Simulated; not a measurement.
# ClLuO4Bi2, a composed functional: a self-consistent calculation at fixed positions

Program: an electronic-structure code (development build), plane waves with its own PAW datasets. The cell is strained, with displaced atoms. It was generated, and needn't be a real material.

## Input

Lengths are in Å, energies in eV and positions fractional. Keys for the starting density, mixing and convergence are left out.

```yaml
crystal:
  lattice:
    - [3.71866, -0.002503, -0.018572]
    - [-0.002503, 3.717856, -0.010953]
    - [-0.04302, -0.025372, 8.71097]
  atoms:
    - { symbol: Cl, position: [0.035901, 0.004481, 0.507577] }
    - { symbol: Lu, position: [0.017744, 0.011402, 0.9966] }
    - { symbol: O, position: [0.520624, 0.039045, 0.864112] }
    - { symbol: O, position: [0.980102, 0.503924, 0.852176] }
    - { symbol: O, position: [0.499655, 0.995707, 0.145082] }
    - { symbol: O, position: [0.006006, 0.523702, 0.148782] }
    - { symbol: Bi, position: [0.501055, 0.498235, 0.712606] }
    - { symbol: Bi, position: [0.460196, 0.513293, 0.28097] }
kpoints:
  mp_grid: { grid: [5, 5, 2], shift: [0.0, 0.5, 0.5] }
magnetization:
  spin_polarized: false
scf:
  occupations: { method: fermi_dirac }
  lower_state_search: "off"
hamiltonian:
  pseudopotentials: { kind: paw }
  xc: { exchange: r2scan, correlation: pbesol }
basis:
  ecutwfc: 500
```

## Result

- Free energy: -42980.3222 eV per cell, -5372.5403 eV per atom (its zero depends on the PAW datasets)
- Energy extrapolated to zero smearing: -42980.3222 eV per cell
- Valence electrons: 86
- k-points at the start of the run: 25
- Spin: not polarised

Electrons near each atom are the smooth valence density's integral over a sphere (radii in Å: Cl 1.28, Lu 1.40, O 0.95, Bi 1.40). The spheres may overlap, only waves up to 11 Å⁻¹ are summed, and the values aren't ionic charges.

| Atom | Electrons |
|---|---|
| Cl 1 | 6.28 |
| Lu 2 | 23.22 |
| O 3 | 5.82 |
| O 4 | 5.82 |
| O 5 | 5.82 |
| O 6 | 5.84 |
| Bi 7 | 12.74 |
| Bi 8 | 12.86 |

Long-wave Fourier components of the smooth valence density, as its integral over the cell times exp(-iG·r), in electrons:

| h k l | d, Å | Re | Im |
|---|---|---|---|
| 0 0 1 | 8.710 | 25.7 | 0.45 |
| 0 0 2 | 4.355 | 1.19 | -0.23 |
| 1 0 0 | 3.719 | 4.85 | -4.32 |
| 0 1 0 | 3.718 | 4.70 | -1.03 |
| 1 0 -1 | 3.432 | 21.1 | -0.62 |
| 0 1 -1 | 3.427 | 16.2 | -1.87 |
| 0 1 1 | 3.412 | 20.8 | -1.21 |
| 1 0 1 | 3.408 | 14.6 | 0.52 |
| 0 0 3 | 2.904 | 6.42 | 2.89 |
| 1 0 -2 | 2.842 | 32.7 | -2.07 |
| 0 1 -2 | 2.836 | 32.6 | -2.73 |
| 0 1 2 | 2.820 | 35.4 | -1.06 |
| 1 0 2 | 2.814 | 31.2 | -0.23 |
| 1 -1 0 | 2.631 | 15.3 | -0.57 |

This state isn't known to be the ground state.
